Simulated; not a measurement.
# Ho3NiN, a composed functional: a self-consistent calculation at fixed positions

Program: an electronic-structure code (development build), plane waves with its own PAW datasets. The cell is a known structure type with other elements put in, at an estimated volume. It was generated, and needn't be a real material.

## Input

Lengths are in Å, energies in eV and positions fractional. Keys for the starting density, mixing and convergence are left out.

```yaml
crystal:
  lattice:
    - [4.782208, 0.0, 0.0]
    - [0.0, 4.782208, 0.0]
    - [0.0, 0.0, 4.782208]
  atoms:
    - { symbol: Ho, position: [0.0, 0.5, 0.5], spin: 4.0 }
    - { symbol: Ho, position: [0.5, 0.0, 0.5], spin: 4.0 }
    - { symbol: Ho, position: [0.5, 0.5, 0.0], spin: 4.0 }
    - { symbol: Ni, position: [0.5, 0.5, 0.5], spin: 2.0 }
    - { symbol: "N", position: [0.0, 0.0, 0.0] }
kpoints:
  mp_grid: { grid: [4, 4, 4], shift: [0, 0, 0] }
magnetization:
  spin_polarized: true
scf:
  occupations: { method: fermi_dirac }
hamiltonian:
  pseudopotentials: { kind: paw }
  xc:
    exchange: pbe
    correlation: pbe
    exx: [{ coeff: 0.285, omega: 0.762 }, { coeff: 0.052 }]
basis:
  ecutwfc: 420
```

## Result

- Free energy: -40175.8195 eV per cell, -8035.1639 eV per atom (its zero depends on the PAW datasets)
- Energy extrapolated to zero smearing: -40175.7748 eV per cell
- Valence electrons: 86
- k-points at the start of the run: 10
- Spin: collinear
- Total spin moment of the cell: about 12.9 μB

Electrons near each atom are the smooth valence density's integral over a sphere (radii in Å: Ho 1.40, Ni 1.38, N 1.02). The spheres may overlap, only waves up to 11 Å⁻¹ are summed, and the values aren't ionic charges. The spin moments are the program's own, from other spheres that don't overlap.

| Atom | Electrons | Spin moment, μB |
|---|---|---|
| Ho 1 | 18.98 | 4.06 |
| Ho 2 | 18.98 | 4.06 |
| Ho 3 | 18.98 | 4.06 |
| Ni 4 | 18.81 | 0.05 |
| N 5 | 4.28 | -0.23 |

Long-wave Fourier components of the smooth valence density, as its integral over the cell times exp(-iG·r), in electrons:

| h k l | d, Å | Re | Im |
|---|---|---|---|
| 0 0 1 | 4.782 | -28.8 | 0.00 |
| 0 1 0 | 4.782 | -28.8 | 0.00 |
| 1 0 0 | 4.782 | -28.8 | 0.00 |
| 0 1 1 | 3.381 | 3.94 | 0.00 |
| 0 1 -1 | 3.381 | 3.94 | 0.00 |
| 1 0 1 | 3.381 | 3.94 | 0.00 |
| 1 0 -1 | 3.381 | 3.94 | 0.00 |
| 1 1 0 | 3.381 | 3.94 | 0.00 |
| 1 -1 0 | 3.381 | 3.94 | 0.00 |
| 1 1 1 | 2.761 | 27.8 | 0.00 |
| 1 1 -1 | 2.761 | 27.8 | 0.00 |
| 1 -1 1 | 2.761 | 27.8 | 0.00 |
| 1 -1 -1 | 2.761 | 27.8 | 0.00 |
| 0 0 2 | 2.391 | 48.0 | 0.00 |

This state isn't known to be the ground state. An open f shell has many self-consistent states, and a run often ends in a higher one.
